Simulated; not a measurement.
# BaS2Cu2, PBE0: a self-consistent calculation at fixed positions

Program: an electronic-structure code (development build), plane waves with its own PAW datasets. The cell is a known structure type with other elements put in, then strained and with its atoms displaced. It was generated, and needn't be a real material.

## Input

Lengths are in Å, energies in eV and positions fractional. Keys for the starting density, mixing and convergence are left out.

```yaml
crystal:
  lattice:
    - [0.053375, 3.737052, -0.069418]
    - [3.797614, 0.053375, 0.025992]
    - [1.883079, 2.008495, -6.523427]
  atoms:
    - { symbol: Ba, position: [0.053439, 0.989731, 0.012865] }
    - { symbol: S, position: [0.331437, 0.363869, 0.280282] }
    - { symbol: S, position: [0.554696, 0.635564, 0.694265] }
    - { symbol: Cu, position: [0.709424, 0.207707, 0.519804] }
    - { symbol: Cu, position: [0.214544, 0.724981, 0.511002] }
kpoints:
  mp_grid: { grid: [3, 3, 2], shift: [0, 0, 0] }
magnetization:
  spin_polarized: false
scf:
  occupations: { method: fermi_dirac, width: 0.0228 }
hamiltonian:
  pseudopotentials: { kind: paw }
  xc: pbe0
basis:
  ecutwfc: 420
```

## Result

The hybrid ran on the mesh above. Its free energy and density were then corrected to a 5×5×3 mesh, by adding the change that a PBE run showed between the two meshes.

- Free energy: -21012.1167 eV per cell, -4202.4233 eV per atom (its zero depends on the PAW datasets)
- Valence electrons: 60
- k-points at the start of the run: 10
- Spin: not polarised

Electrons near each atom are the smooth valence density's integral over a sphere (radii in Å: Ba 1.40, S 1.32, Cu 1.40). The spheres may overlap, only waves up to 11 Å⁻¹ are summed, and the values aren't ionic charges.

| Atom | Electrons |
|---|---|
| Ba 1 | 7.40 |
| S 2 | 5.53 |
| S 3 | 5.81 |
| Cu 4 | 19.00 |
| Cu 5 | 19.12 |

Long-wave Fourier components of the smooth valence density, as its integral over the cell times exp(-iG·r), in electrons:

| h k l | d, Å | Re | Im |
|---|---|---|---|
| 0 0 1 | 6.498 | -30.6 | 2.60 |
| 0 1 0 | 3.658 | 1.60 | 0.64 |
| 0 1 1 | 3.630 | -0.17 | -0.48 |
| 1 0 1 | 3.624 | 1.18 | -3.20 |
| 1 0 0 | 3.555 | -1.20 | -3.50 |
| 0 0 2 | 3.249 | 28.2 | -7.34 |
| 1 0 2 | 2.881 | 8.10 | 0.94 |
| 0 1 -1 | 2.875 | 5.22 | -0.61 |
| 0 1 2 | 2.835 | 7.44 | 0.43 |
| 1 0 -1 | 2.779 | 7.59 | 0.67 |
| 1 1 1 | 2.701 | -19.7 | -8.77 |
| 1 -1 0 | 2.625 | -21.2 | -0.29 |
| 1 1 2 | 2.509 | 26.4 | 4.89 |
| 1 1 0 | 2.480 | 26.1 | 11.0 |

This state isn't known to be the ground state.
